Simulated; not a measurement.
# Fe2Cl4, LDA +U: a self-consistent calculation at fixed positions

Program: an electronic-structure code (development build), plane waves with its own PAW datasets. The cell is a known structure type with other elements put in, at an estimated volume. It was generated, and needn't be a real material.

## Input

Lengths are in Å, energies in eV and positions fractional. Keys for the starting density, mixing and convergence are left out.

```yaml
crystal:
  lattice:
    - [5.87048796, 0.0, 0.0]
    - [0.0, 5.87048796, 0.0]
    - [0.0, 0.0, 3.8589751]
  atoms:
    - { symbol: Fe, position: [0.0, 0.0, 0.0], spin: 4.0 }
    - { symbol: Fe, position: [0.5, 0.5, 0.5], spin: -4.0 }
    - { symbol: Cl, position: [0.304, 0.304, 0.0] }
    - { symbol: Cl, position: [0.696, 0.696, 0.0] }
    - { symbol: Cl, position: [0.804, 0.196, 0.5] }
    - { symbol: Cl, position: [0.196, 0.804, 0.5] }
kpoints:
  mp_grid: { grid: [3, 3, 5], shift: [0.0, 0.0, 0.0] }
magnetization:
  spin_polarized: true
scf:
  occupations: { method: fermi_dirac }
hamiltonian:
  pseudopotentials: { kind: paw }
  xc: lda
  hubbard:
    projectors: all-electron-ortho-atomic
    sites: [{ species: Fe, l: d, u_eff: 1.82 }]
basis:
  ecutwfc: 420
```

## Result

- Free energy: -13017.8884 eV per cell, -2169.6481 eV per atom (its zero depends on the PAW datasets)
- Energy extrapolated to zero smearing: -13017.8872 eV per cell
- Valence electrons: 60
- k-points at the start of the run: 12
- Spin: collinear
- Total spin moment of the cell: about 0.0 μB

Electrons near each atom are the smooth valence density's integral over a sphere (radii in Å: Fe 1.40, Cl 1.28). The spheres may overlap, only waves up to 11 Å⁻¹ are summed, and the values aren't ionic charges. The spin moments are the program's own, from other spheres that don't overlap.

| Atom | Electrons | Spin moment, μB |
|---|---|---|
| Fe 1 | 14.99 | 3.48 |
| Fe 2 | 14.99 | -3.48 |
| Cl 3 | 6.19 | -0.02 |
| Cl 4 | 6.19 | -0.02 |
| Cl 5 | 6.19 | 0.02 |
| Cl 6 | 6.19 | 0.02 |

Long-wave Fourier components of the smooth valence density, as the integral over the cell of the density times exp(-iG·r), in electrons:

| h k l | d, Å | Re | Im |
|---|---|---|---|
| 1 1 0 | 4.151 | 28.0 | 0.00 |
| 1 -1 0 | 4.151 | 28.0 | 0.00 |
| 0 1 1 | 3.225 | 18.2 | 0.00 |
| 0 1 -1 | 3.225 | 18.2 | 0.00 |
| 1 0 1 | 3.225 | 18.2 | 0.00 |
| 1 0 -1 | 3.225 | 18.2 | 0.00 |
| 0 2 0 | 2.935 | 11.9 | 0.00 |
| 2 0 0 | 2.935 | 11.9 | 0.00 |
| 1 1 1 | 2.826 | -11.2 | 0.00 |
| 1 1 -1 | 2.826 | -11.2 | 0.00 |
| 1 -1 1 | 2.826 | 11.2 | 0.00 |
| 1 -1 -1 | 2.826 | 11.2 | 0.00 |
| 1 2 0 | 2.625 | 6.79 | 0.00 |
| 1 -2 0 | 2.625 | -6.79 | 0.00 |

This state isn't known to be the ground state.
